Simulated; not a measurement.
# Cd2Er, r2SCAN: a self-consistent calculation at fixed positions

Program: an electronic-structure code (development build), plane waves with its own PAW datasets. The cell is a known structure type with other elements put in, at an estimated volume. It was generated, and needn't be a real material.

## Input

Lengths are in Å, energies in eV and positions fractional. Keys for the starting density, mixing and convergence are left out.

```yaml
crystal:
  lattice:
    - [4.99019212, 0.0, 0.0]
    - [-2.49509606, 4.32163766, 0.0]
    - [0.0, 0.0, 3.4089259]
  atoms:
    - { symbol: Cd, position: [0.3333, 0.6667, 0.43] }
    - { symbol: Cd, position: [0.6667, 0.3333, 0.57] }
    - { symbol: Er, position: [0.0, 0.0, 0.0] }
kpoints:
  mp_grid: { grid: [4, 4, 5], shift: [0.0, 0.0, 0.0] }
magnetization:
  spin_polarized: false
scf:
  occupations: { method: fermi_dirac }
  lower_state_search: standard
hamiltonian:
  pseudopotentials: { kind: paw }
  xc: r2scan
basis:
  ecutwfc: 500
```

## Result

- Free energy: -28634.0290 eV per cell, -9544.6763 eV per atom (its zero depends on the PAW datasets)
- Energy extrapolated to zero smearing: -28633.8227 eV per cell
- Valence electrons: 62
- k-points at the start of the run: 42 (the crystal's symmetry wasn't imposed)
- Spin: not polarised

Electrons near each atom are the smooth valence density's integral over a sphere (radii in Å: Cd 1.40, Er 1.40). The spheres may overlap, only waves up to 11 Å⁻¹ are summed, and the values aren't ionic charges.

| Atom | Electrons |
|---|---|
| Cd 1 | 18.81 |
| Cd 2 | 18.81 |
| Er 3 | 19.94 |

Long-wave Fourier components of the smooth valence density, as the integral over the cell of the density times exp(-iG·r), in electrons:

| h k l | d, Å | Re | Im |
|---|---|---|---|
| 0 1 0 | 4.322 | 1.19 | 0.00 |
| 1 0 0 | 4.322 | 1.19 | 0.00 |
| 1 -1 0 | 4.322 | 1.17 | 0.00 |
| 0 0 1 | 3.409 | -10.8 | 0.00 |
| 0 1 1 | 2.676 | 33.8 | 0.00 |
| 0 1 -1 | 2.676 | 15.5 | 0.00 |
| 1 0 1 | 2.676 | 15.5 | 0.00 |
| 1 0 -1 | 2.676 | 33.8 | 0.00 |
| 1 -1 1 | 2.676 | 33.8 | 0.00 |
| 1 -1 -1 | 2.676 | 15.5 | 0.00 |
| 1 1 0 | 2.495 | 35.9 | 0.00 |
| 1 -2 0 | 2.495 | 35.9 | 0.00 |
| 2 -1 0 | 2.495 | 35.9 | 0.00 |
| 0 2 0 | 2.161 | 1.18 | 0.00 |

This state isn't known to be the ground state. Spin polarisation was switched off, and a magnetic state may lie much lower.
